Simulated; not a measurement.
# Al4P2Ga10, a composed functional: a self-consistent calculation at fixed positions

Program: an electronic-structure code (development build), plane waves with its own PAW datasets. The cell is a known structure type with other elements put in, at an estimated volume. It was generated, and needn't be a real material.

## Input

Lengths are in Å, energies in eV and positions fractional. Keys for the starting density, mixing and convergence are left out.

```yaml
crystal:
  lattice:
    - [0.0, 6.290159, 0.0]
    - [6.290159, 0.0, 0.0]
    - [3.14508, 3.14508, -5.927574]
  atoms:
    - { symbol: Al, position: [0.875, 0.375, 0.0] }
    - { symbol: Al, position: [0.375, 0.125, 0.0] }
    - { symbol: Al, position: [0.125, 0.625, 0.0] }
    - { symbol: Al, position: [0.625, 0.875, 0.0] }
    - { symbol: P, position: [0.25, 0.25, 0.5] }
    - { symbol: P, position: [0.75, 0.75, 0.5] }
    - { symbol: Ga, position: [0.0, 0.0, 0.0] }
    - { symbol: Ga, position: [0.5, 0.5, 0.0] }
    - { symbol: Ga, position: [0.809, 0.309, 0.72] }
    - { symbol: Ga, position: [0.309, 0.471, 0.72] }
    - { symbol: Ga, position: [0.471, 0.971, 0.72] }
    - { symbol: Ga, position: [0.971, 0.809, 0.72] }
    - { symbol: Ga, position: [0.691, 0.529, 0.28] }
    - { symbol: Ga, position: [0.191, 0.691, 0.28] }
    - { symbol: Ga, position: [0.029, 0.191, 0.28] }
    - { symbol: Ga, position: [0.529, 0.029, 0.28] }
kpoints:
  mp_grid: { grid: [3, 3, 3], shift: [0.0, 0.0, 0.5] }
magnetization:
  spin_polarized: false
scf:
  occupations: { method: fermi_dirac }
  lower_state_search: "off"
hamiltonian:
  pseudopotentials: { kind: paw }
  xc: { exchange: r2scan, correlation: pbe }
basis:
  ecutwfc: 500
```

## Result

- Free energy: -41567.3813 eV per cell, -2597.9613 eV per atom (its zero depends on the PAW datasets)
- Energy extrapolated to zero smearing: -41567.2920 eV per cell
- Valence electrons: 152
- k-points at the start of the run: 6
- Spin: not polarised

Electrons near each atom are the smooth valence density's integral over a sphere (radii in Å: Al 1.40, P 1.39, Ga 1.40). The spheres may overlap, only waves up to 11 Å⁻¹ are summed, and the values aren't ionic charges.

| Atom | Electrons |
|---|---|
| Al 1 | 2.98 |
| Al 2 | 2.98 |
| Al 3 | 2.98 |
| Al 4 | 2.98 |
| P 5 | 4.54 |
| P 6 | 4.54 |
| Ga 7 | 12.31 |
| Ga 8 | 12.31 |
| Ga 9 | 12.16 |
| Ga 10 | 12.16 |
| Ga 11 | 12.16 |
| Ga 12 | 12.16 |
| Ga 13 | 12.16 |
| Ga 14 | 12.16 |
| Ga 15 | 12.16 |
| Ga 16 | 12.16 |

Long-wave Fourier components of the smooth valence density, as its integral over the cell times exp(-iG·r), in electrons:

| h k l | d, Å | Re | Im |
|---|---|---|---|
| 0 0 1 | 5.928 | 6.35 | 0.00 |
| 1 1 1 | 4.448 | 4.37 | 0.00 |
| 1 -1 0 | 4.448 | 4.37 | 0.00 |
| 1 1 0 | 3.558 | 16.4 | 0.00 |
| 1 1 2 | 3.558 | 16.4 | 0.00 |
| 1 -1 1 | 3.558 | 16.4 | 0.00 |
| 1 -1 -1 | 3.558 | 16.4 | 0.00 |
| 0 2 1 | 3.145 | -16.5 | 0.00 |
| 2 0 1 | 3.145 | -16.5 | 0.00 |
| 0 0 2 | 2.964 | -43.5 | 0.00 |
| 0 2 0 | 2.778 | 21.2 | 0.00 |
| 0 2 2 | 2.778 | 21.2 | 0.00 |
| 2 0 0 | 2.778 | 21.2 | 0.00 |
| 2 0 2 | 2.778 | 21.2 | 0.00 |

This state isn't known to be the ground state.
